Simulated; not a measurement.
# Li3Sb, a composed functional: a self-consistent calculation at fixed positions

Program: an electronic-structure code (development build), plane waves with its own PAW datasets. The cell matches entry 1537886 of the Crystallography Open Database, at 0.986 times its volume per atom.

## Input

Lengths are in Å, energies in eV and positions fractional. Keys for the starting density, mixing and convergence are left out.

```yaml
crystal:
  lattice:
    - [0.0, 3.270994, 3.270994]
    - [3.270994, 0.0, 3.270994]
    - [3.270994, 3.270994, 0.0]
  atoms:
    - { symbol: Li, position: [0.25, 0.25, 0.25] }
    - { symbol: Li, position: [0.75, 0.75, 0.75] }
    - { symbol: Sb, position: [0.0, 0.0, 0.0] }
    - { symbol: Li, position: [0.5, 0.5, 0.5] }
kpoints:
  mp_grid: { grid: [3, 3, 3], shift: [0, 0, 0] }
magnetization:
  spin_polarized: false
scf:
  occupations: { method: fermi_dirac }
hamiltonian:
  pseudopotentials: { kind: paw }
  xc: { preset: r2scan0, exx: 0.295 }
basis:
  ecutwfc: 500
```

## Result

The hybrid ran on the mesh above. Its free energy and density were then corrected to a 5×5×5 mesh, by adding the change that an r2SCAN run showed between the two meshes.

- Free energy: -7117.4970 eV per cell, -1779.3742 eV per atom (its zero depends on the PAW datasets)
- Valence electrons: 24
- k-points at the start of the run: 4
- Spin: not polarised

Electrons near each atom are the smooth valence density's integral over a sphere (radii in Å: Li 1.40, Sb 1.40). The spheres may overlap, only waves up to 11 Å⁻¹ are summed, and the values aren't ionic charges.

| Atom | Electrons |
|---|---|
| Li 1 | 2.73 |
| Li 2 | 2.73 |
| Sb 3 | 13.25 |
| Li 4 | 2.47 |

Long-wave Fourier components of the smooth valence density, as its integral over the cell times exp(-iG·r), in electrons:

| h k l | d, Å | Re | Im |
|---|---|---|---|
| 1 1 1 | 3.777 | 8.60 | 0.00 |
| 0 0 1 | 3.777 | 8.60 | 0.00 |
| 0 1 0 | 3.777 | 8.60 | 0.00 |
| 1 0 0 | 3.777 | 8.60 | 0.00 |
| 0 1 1 | 3.271 | 7.58 | 0.00 |
| 1 0 1 | 3.271 | 7.58 | 0.00 |
| 1 1 0 | 3.271 | 7.58 | 0.00 |
| 1 1 2 | 2.313 | 11.6 | 0.00 |
| 1 2 1 | 2.313 | 11.6 | 0.00 |
| 1 -1 0 | 2.313 | 11.6 | 0.00 |
| 2 1 1 | 2.313 | 11.6 | 0.00 |
| 0 1 -1 | 2.313 | 11.6 | 0.00 |
| 1 0 -1 | 2.313 | 11.6 | 0.00 |
| 2 2 1 | 1.972 | 4.17 | 0.00 |

This state isn't known to be the ground state.
